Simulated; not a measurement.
# O7Li2Er2Pr, a composed functional: a self-consistent calculation at fixed positions

Program: an electronic-structure code (development build), plane waves with its own PAW datasets. The cell is a known structure type with other elements put in, at an estimated volume. It was generated, and needn't be a real material.

## Input

Lengths are in Å, energies in eV and positions fractional. Keys for the starting density, mixing and convergence are left out.

```yaml
crystal:
  lattice:
    - [0.0, 4.099932, 0.0]
    - [4.099932, 0.0, 0.0]
    - [2.049966, 2.049966, -9.969885]
  atoms:
    - { symbol: O, position: [0.288, 0.288, 0.424] }
    - { symbol: O, position: [0.712, 0.712, 0.576] }
    - { symbol: O, position: [0.5, 0.5, 0.0] }
    - { symbol: Li, position: [0.75, 0.25, 0.5] }
    - { symbol: Li, position: [0.25, 0.75, 0.5] }
    - { symbol: O, position: [0.598, 0.098, 0.804] }
    - { symbol: O, position: [0.098, 0.598, 0.804] }
    - { symbol: O, position: [0.402, 0.902, 0.196] }
    - { symbol: O, position: [0.902, 0.402, 0.196] }
    - { symbol: Er, position: [0.3872, 0.3872, 0.2256] }
    - { symbol: Er, position: [0.6128, 0.6128, 0.7744] }
    - { symbol: Pr, position: [0.0, 0.0, 0.0] }
kpoints:
  mp_grid: { grid: [5, 5, 2], shift: [0.5, 0.5, 0.5] }
magnetization:
  spin_polarized: false
scf:
  occupations: { method: fermi_dirac }
  lower_state_search: "off"
hamiltonian:
  pseudopotentials: { kind: paw }
  xc: { exchange: { rpbe: 0.55, b88: 0.45 }, correlation: pbe }
basis:
  ecutwfc: 420
```

## Result

- Free energy: -35567.3400 eV per cell, -2963.9450 eV per atom (its zero depends on the PAW datasets)
- Energy extrapolated to zero smearing: -35566.7301 eV per cell
- Valence electrons: 105
- k-points at the start of the run: 15
- Spin: not polarised

Electrons near each atom are the smooth valence density's integral over a sphere (radii in Å: O 0.95, Li 1.40, Er 1.40, Pr 1.40). The spheres may overlap, only waves up to 11 Å⁻¹ are summed, and the values aren't ionic charges.

| Atom | Electrons |
|---|---|
| O 1 | 5.63 |
| O 2 | 5.63 |
| O 3 | 5.56 |
| Li 4 | 2.78 |
| Li 5 | 2.78 |
| O 6 | 5.65 |
| O 7 | 5.65 |
| O 8 | 5.65 |
| O 9 | 5.65 |
| Er 10 | 20.79 |
| Er 11 | 20.79 |
| Pr 12 | 10.12 |

Long-wave Fourier components of the smooth valence density, as its integral over the cell times exp(-iG·r), in electrons:

| h k l | d, Å | Re | Im |
|---|---|---|---|
| 0 0 1 | 9.970 | 15.8 | 0.00 |
| 0 0 2 | 4.985 | -26.5 | 0.00 |
| 0 1 0 | 4.016 | -25.7 | 0.00 |
| 0 1 1 | 4.016 | -25.7 | 0.00 |
| 1 0 0 | 4.016 | -25.7 | 0.00 |
| 1 0 1 | 4.016 | -25.7 | 0.00 |
| 0 1 2 | 3.490 | 24.9 | 0.00 |
| 0 1 -1 | 3.490 | 24.9 | 0.00 |
| 1 0 2 | 3.490 | 24.9 | 0.00 |
| 1 0 -1 | 3.490 | 24.9 | 0.00 |
| 0 0 3 | 3.323 | -24.2 | 0.00 |
| 1 1 1 | 2.899 | 25.6 | 0.00 |
| 1 -1 0 | 2.899 | 25.6 | 0.00 |
| 0 1 3 | 2.859 | 18.4 | 0.00 |

This state isn't known to be the ground state.
